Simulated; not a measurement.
# H, RPBE: a self-consistent calculation at fixed positions

Program: an electronic-structure code (development build), plane waves with its own PAW datasets. The system is an isolated atom, molecule or cluster in a periodic box.

## Input

Lengths are in Å, energies in eV and positions fractional. Keys for the starting density, mixing and convergence are left out.

```yaml
crystal:
  lattice:
    - [8.314501, 0.0, 0.0]
    - [0.0, 8.314501, 0.0]
    - [0.0, 0.0, 8.314501]
  atoms:
    - { symbol: H, position: [0.5, 0.5, 0.5], spin: 1.0 }
kpoints:
  mp_grid: { grid: [1, 1, 1], shift: [0.0, 0.0, 0.0] }
magnetization:
  spin_polarized: true
scf:
  occupations: { method: fermi_dirac }
hamiltonian:
  pseudopotentials: { kind: paw }
  xc: rpbe
basis:
  ecutwfc: 420
```

## Result

- Free energy: -13.7479 eV per cell, -13.7479 eV per atom (its zero depends on the PAW datasets)
- Energy extrapolated to zero smearing: -13.7479 eV per cell
- Valence electrons: 1
- k-points at the start of the run: 1
- Spin: collinear
- Total spin moment of the cell: about 1.0 μB

Electrons near each atom are the smooth valence density's integral over a sphere (radii in Å: H 0.66). The spheres may overlap, only waves up to 11 Å⁻¹ are summed, and the values aren't ionic charges. The spin moments are the program's own, from other spheres that don't overlap.

| Atom | Electrons | Spin moment, μB |
|---|---|---|
| H 1 | 0.45 | 1.00 |

Long-wave Fourier components of the smooth valence density, as its integral over the cell times exp(-iG·r), in electrons:

| h k l | d, Å | Re | Im |
|---|---|---|---|
| 0 0 1 | 8.315 | -0.92 | 0.00 |
| 0 1 0 | 8.315 | -0.92 | 0.00 |
| 1 0 0 | 8.315 | -0.92 | 0.00 |
| 0 1 1 | 5.879 | 0.85 | 0.00 |
| 0 1 -1 | 5.879 | 0.85 | 0.00 |
| 1 0 1 | 5.879 | 0.85 | 0.00 |
| 1 0 -1 | 5.879 | 0.85 | 0.00 |
| 1 1 0 | 5.879 | 0.85 | 0.00 |
| 1 -1 0 | 5.879 | 0.85 | 0.00 |
| 1 1 1 | 4.800 | -0.79 | 0.00 |
| 1 1 -1 | 4.800 | -0.79 | 0.00 |
| 1 -1 1 | 4.800 | -0.79 | 0.00 |
| 1 -1 -1 | 4.800 | -0.79 | 0.00 |
| 0 0 2 | 4.157 | 0.73 | 0.00 |

This state isn't known to be the ground state.
